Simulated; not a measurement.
# Pd3Tl3Nd3, PBE: a self-consistent calculation at fixed positions

Program: an electronic-structure code (development build), plane waves with its own PAW datasets. The cell is strained, with displaced atoms. It was generated, and needn't be a real material.

## Input

Lengths are in Å, energies in eV and positions fractional. Keys for the starting density, mixing and convergence are left out.

```yaml
crystal:
  lattice:
    - [3.841959, 6.884361, 0.018943]
    - [-3.919287, 6.929007, 0.061567]
    - [-0.021296, 0.023223, 3.916319]
  atoms:
    - { symbol: Pd, position: [0.011878, 0.015184, 0.497709], spin: 1.0 }
    - { symbol: Tl, position: [0.245671, 0.769076, 0.979795] }
    - { symbol: Tl, position: [0.745229, 0.006409, 0.962654] }
    - { symbol: Tl, position: [0.995378, 0.283197, 0.936232] }
    - { symbol: Nd, position: [0.555969, 0.438969, 0.599768], spin: 3.0 }
    - { symbol: Nd, position: [0.406725, 0.015991, 0.566981], spin: 3.0 }
    - { symbol: Nd, position: [0.016641, 0.554698, 0.453382], spin: 3.0 }
    - { symbol: Pd, position: [0.328933, 0.356683, 0.944923], spin: 1.0 }
    - { symbol: Pd, position: [0.633506, 0.681102, 0.989563], spin: 1.0 }
kpoints:
  mp_grid: { grid: [3, 3, 5], shift: [0.5, 0.0, 0.5] }
magnetization:
  spin_polarized: true
scf:
  occupations: { method: fermi_dirac }
hamiltonian:
  pseudopotentials: { kind: paw }
  xc: pbe
basis:
  ecutwfc: 420
```

## Result

- Free energy: -77247.7898 eV per cell, -8583.0878 eV per atom (its zero depends on the PAW datasets)
- Energy extrapolated to zero smearing: -77247.5866 eV per cell
- Valence electrons: 135
- k-points at the start of the run: 23
- Spin: collinear
- Total spin moment of the cell: about 10.5 μB

Electrons near each atom are the smooth valence density's integral over a sphere (radii in Å: Pd 1.40, Tl 1.40, Nd 1.40). The spheres may overlap, only waves up to 11 Å⁻¹ are summed, and the values aren't ionic charges. The spin moments are the program's own, from other spheres that don't overlap.

| Atom | Electrons | Spin moment, μB |
|---|---|---|
| Pd 1 | 17.34 | 0.00 |
| Tl 2 | 11.51 | 0.00 |
| Tl 3 | 11.38 | 0.01 |
| Tl 4 | 11.50 | 0.01 |
| Nd 5 | 11.70 | 3.16 |
| Nd 6 | 11.62 | 3.24 |
| Nd 7 | 11.62 | 3.27 |
| Pd 8 | 17.47 | -0.04 |
| Pd 9 | 17.35 | -0.04 |

Long-wave Fourier components of the smooth valence density, as its integral over the cell times exp(-iG·r), in electrons:

| h k l | d, Å | Re | Im |
|---|---|---|---|
| 1 1 0 | 6.906 | 3.37 | -3.69 |
| 0 1 0 | 6.798 | -0.72 | -1.42 |
| 1 0 0 | 6.733 | -0.28 | -6.81 |
| 1 2 0 | 3.979 | 25.0 | 0.93 |
| 2 1 0 | 3.940 | 18.2 | -2.98 |
| 0 0 1 | 3.916 | 15.1 | 18.2 |
| 1 -1 0 | 3.880 | 20.6 | 9.47 |
| 2 2 0 | 3.453 | 3.64 | -1.95 |
| 1 1 1 | 3.424 | -9.08 | 3.14 |
| 0 1 1 | 3.416 | -5.48 | 3.41 |
| 0 2 0 | 3.399 | 13.2 | 3.63 |
| 1 0 -1 | 3.391 | -17.8 | 11.1 |
| 1 1 -1 | 3.389 | -9.62 | -0.69 |
| 1 0 1 | 3.380 | -13.3 | -6.31 |

This state isn't known to be the ground state. An open f shell has many self-consistent states, and a run often ends in a higher one.
